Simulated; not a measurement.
# Cr2AlB4, RPBE: a self-consistent calculation at fixed positions

Program: an electronic-structure code (development build), plane waves with its own PAW datasets. The cell is a crystal's, with a point defect. It was generated, and needn't be a real material.

## Input

Lengths are in Å, energies in eV and positions fractional. Keys for the starting density, mixing and convergence are left out.

```yaml
crystal:
  lattice:
    - [2.962695, -0.012965, -0.012497]
    - [-0.034849, 8.204442, -0.092728]
    - [-0.012413, -0.034266, 2.978913]
  atoms:
    - { symbol: Cr, position: [0.9824, 0.681801, 0.058873] }
    - { symbol: Al, position: [0.458945, 0.509248, 0.511278] }
    - { symbol: B, position: [0.465736, 0.20375, 0.525003] }
    - { symbol: B, position: [0.491185, 0.776837, 0.561416] }
    - { symbol: B, position: [0.031888, 0.106233, 0.569184] }
    - { symbol: B, position: [0.019721, 0.891955, 0.521152] }
    - { symbol: Cr, position: [0.53878, 0.986622, 0.019377] }
kpoints:
  mp_grid: { grid: [6, 3, 6], shift: [0.0, 0.5, 0.0] }
magnetization:
  spin_polarized: false
scf:
  occupations: { method: fermi_dirac, width: 0.0616 }
  lower_state_search: "off"
hamiltonian:
  pseudopotentials: { kind: paw }
  xc: rpbe
basis:
  ecutwfc: 420
```

## Result

- Free energy: -7933.0283 eV per cell, -1133.2898 eV per atom (its zero depends on the PAW datasets)
- Energy extrapolated to zero smearing: -7933.0016 eV per cell
- Valence electrons: 43
- k-points at the start of the run: 56
- Spin: not polarised

Electrons near each atom are the smooth valence density's integral over a sphere (radii in Å: Cr 1.40, Al 1.40, B 1.15). The spheres may overlap, only waves up to 11 Å⁻¹ are summed, and the values aren't ionic charges.

| Atom | Electrons |
|---|---|
| Cr 1 | 14.01 |
| Al 2 | 2.36 |
| B 3 | 3.00 |
| B 4 | 3.38 |
| B 5 | 3.41 |
| B 6 | 3.50 |
| Cr 7 | 14.06 |

Long-wave Fourier components of the smooth valence density, as its integral over the cell times exp(-iG·r), in electrons:

| h k l | d, Å | Re | Im |
|---|---|---|---|
| 0 1 0 | 8.203 | 10.6 | 13.3 |
| 0 2 0 | 4.101 | 2.13 | -7.18 |
| 0 0 1 | 2.978 | 12.3 | -2.99 |
| 1 0 0 | 2.962 | -0.13 | 2.30 |
| 0 1 -1 | 2.820 | 0.33 | 7.33 |
| 1 -1 0 | 2.794 | -9.26 | -5.80 |
| 0 1 1 | 2.779 | 6.32 | 9.16 |
| 1 1 0 | 2.779 | -11.9 | 8.54 |
| 0 3 0 | 2.734 | 14.1 | -0.44 |
| 0 2 -1 | 2.437 | 5.85 | -4.71 |
| 1 -2 0 | 2.412 | -10.9 | 8.42 |
| 1 2 0 | 2.392 | -10.7 | -5.48 |
| 0 2 1 | 2.384 | 2.18 | -3.37 |
| 1 0 -1 | 2.109 | -1.00 | 4.51 |

This state isn't known to be the ground state.
